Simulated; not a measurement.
# P2SrNi2, a composed functional: a self-consistent calculation at fixed positions

Program: an electronic-structure code (development build), plane waves with its own PAW datasets. The cell is a known structure type with other elements put in, at an estimated volume. It was generated, and needn't be a real material.

## Input

Lengths are in Å, energies in eV and positions fractional. Keys for the starting density, mixing and convergence are left out.

```yaml
crystal:
  lattice:
    - [0.0, 3.940372, 0.0]
    - [3.940372, 0.0, 0.0]
    - [1.970186, 1.970186, -5.439629]
  atoms:
    - { symbol: P, position: [0.375, 0.375, 0.25] }
    - { symbol: P, position: [0.625, 0.625, 0.75] }
    - { symbol: Sr, position: [0.0, 0.0, 0.0] }
    - { symbol: Ni, position: [0.75, 0.25, 0.5] }
    - { symbol: Ni, position: [0.25, 0.75, 0.5] }
kpoints:
  mp_grid: { grid: [3, 3, 2], shift: [0, 0, 0] }
magnetization:
  spin_polarized: false
scf:
  occupations: { method: fermi_dirac }
hamiltonian:
  pseudopotentials: { kind: paw }
  xc:
    exchange: pbe
    correlation: pbe
    exx: { coeff: 0.463, omega: 0.28 }
basis:
  ecutwfc: 420
```

## Result

The hybrid ran on the mesh above. Its free energy and density were then corrected to a 5×5×4 mesh, by adding the change that a PBE run showed between the two meshes.

- Free energy: -16737.3340 eV per cell, -3347.4668 eV per atom (its zero depends on the PAW datasets)
- Valence electrons: 56
- k-points at the start of the run: 8
- Spin: not polarised

Electrons near each atom are the smooth valence density's integral over a sphere (radii in Å: P 1.39, Sr 1.40, Ni 1.38). The spheres may overlap, only waves up to 11 Å⁻¹ are summed, and the values aren't ionic charges.

| Atom | Electrons |
|---|---|
| P 1 | 4.54 |
| P 2 | 4.54 |
| Sr 3 | 8.07 |
| Ni 4 | 17.80 |
| Ni 5 | 17.80 |

Long-wave Fourier components of the smooth valence density, as its integral over the cell times exp(-iG·r), in electrons:

| h k l | d, Å | Re | Im |
|---|---|---|---|
| 0 0 1 | 5.440 | -25.4 | 0.00 |
| 0 1 0 | 3.705 | 2.19 | 0.00 |
| 0 1 1 | 3.705 | 2.19 | 0.00 |
| 1 0 0 | 3.705 | 2.19 | 0.00 |
| 1 0 1 | 3.705 | 2.19 | 0.00 |
| 1 1 1 | 2.786 | -19.4 | 0.00 |
| 1 -1 0 | 2.786 | -19.4 | 0.00 |
| 0 0 2 | 2.720 | 27.3 | 0.00 |
| 0 1 2 | 2.668 | 5.75 | 0.00 |
| 0 1 -1 | 2.668 | 5.75 | 0.00 |
| 1 0 2 | 2.668 | 5.75 | 0.00 |
| 1 0 -1 | 2.668 | 5.75 | 0.00 |
| 1 1 0 | 2.480 | 28.3 | 0.00 |
| 1 1 2 | 2.480 | 28.3 | 0.00 |

This state isn't known to be the ground state.
